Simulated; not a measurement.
# Fe12P5Sb, PBE: a self-consistent calculation at fixed positions

Program: an electronic-structure code (development build), plane waves with its own PAW datasets. The cell is a crystal's, with a point defect. It was generated, and needn't be a real material.

## Input

Lengths are in Å, energies in eV and positions fractional. Keys for the starting density, mixing and convergence are left out.

```yaml
crystal:
  lattice:
    - [2.873877, 5.088863, -0.011938]
    - [-2.974131, 5.146744, 0.007594]
    - [-0.02305, -0.00296, 6.968412]
  atoms:
    - { symbol: Fe, position: [0.294702, 0.978328, 0.00446] }
    - { symbol: Fe, position: [0.236878, 0.003715, 0.473921] }
    - { symbol: Fe, position: [0.74947, 0.270358, 0.014339] }
    - { symbol: Fe, position: [0.736535, 0.258459, 0.494281] }
    - { symbol: Fe, position: [0.989617, 0.76943, 0.007196] }
    - { symbol: Fe, position: [0.003563, 0.725207, 0.48116] }
    - { symbol: Fe, position: [0.422754, 0.590734, 0.268017] }
    - { symbol: Fe, position: [0.420957, 0.580731, 0.737438] }
    - { symbol: Fe, position: [0.018522, 0.373421, 0.241375] }
    - { symbol: Fe, position: [0.001972, 0.413362, 0.762627] }
    - { symbol: Fe, position: [0.616332, 0.977497, 0.247842] }
    - { symbol: Fe, position: [0.605837, 0.993118, 0.739424] }
    - { symbol: P, position: [0.973973, 0.006411, 0.262845] }
    - { symbol: P, position: [0.99262, 0.016941, 0.758554] }
    - { symbol: P, position: [0.323877, 0.342872, 0.073617] }
    - { symbol: Sb, position: [0.333982, 0.312718, 0.568572] }
    - { symbol: P, position: [0.726683, 0.614516, 0.456393] }
    - { symbol: P, position: [0.63884, 0.66131, 0.931673] }
kpoints:
  mp_grid: { grid: [4, 4, 3], shift: [0.0, 0.0, 0.5] }
magnetization:
  spin_polarized: false
scf:
  occupations: { method: fermi_dirac }
  lower_state_search: "off"
hamiltonian:
  pseudopotentials: { kind: paw }
  xc: pbe
basis:
  ecutwfc: 420
```

## Result

- Free energy: -64025.8927 eV per cell, -3556.9940 eV per atom (its zero depends on the PAW datasets)
- Energy extrapolated to zero smearing: -64025.3734 eV per cell
- Valence electrons: 232
- k-points at the start of the run: 26
- Spin: not polarised

Electrons near each atom are the smooth valence density's integral over a sphere (radii in Å: Fe 1.40, P 1.39, Sb 1.40). The spheres may overlap, only waves up to 11 Å⁻¹ are summed, and the values aren't ionic charges.

| Atom | Electrons |
|---|---|
| Fe 1 | 16.40 |
| Fe 2 | 16.43 |
| Fe 3 | 16.44 |
| Fe 4 | 16.81 |
| Fe 5 | 16.19 |
| Fe 6 | 16.66 |
| Fe 7 | 16.03 |
| Fe 8 | 16.26 |
| Fe 9 | 16.42 |
| Fe 10 | 16.26 |
| Fe 11 | 16.12 |
| Fe 12 | 16.29 |
| P 13 | 5.87 |
| P 14 | 5.17 |
| P 15 | 5.29 |
| Sb 16 | 14.42 |
| P 17 | 5.60 |
| P 18 | 5.78 |

Long-wave Fourier components of the smooth valence density, as its integral over the cell times exp(-iG·r), in electrons:

| h k l | d, Å | Re | Im |
|---|---|---|---|
| 0 0 1 | 6.968 | -10.2 | -2.83 |
| 0 1 0 | 5.120 | 2.86 | -8.27 |
| 1 1 0 | 5.117 | 2.54 | 4.10 |
| 1 0 0 | 5.034 | 2.31 | -2.57 |
| 0 1 1 | 4.137 | 8.57 | 1.80 |
| 1 1 -1 | 4.126 | 6.60 | -4.80 |
| 1 1 1 | 4.123 | -3.34 | -13.6 |
| 0 1 -1 | 4.116 | 3.13 | 13.2 |
| 1 0 -1 | 4.093 | 1.76 | 12.8 |
| 1 0 1 | 4.069 | 5.01 | 2.62 |
| 0 0 2 | 3.484 | 6.35 | -2.53 |
| 1 2 0 | 2.972 | -40.3 | 1.58 |
| 1 -1 0 | 2.924 | -30.1 | 2.22 |
| 2 1 0 | 2.922 | -40.1 | 6.59 |

This state isn't known to be the ground state.
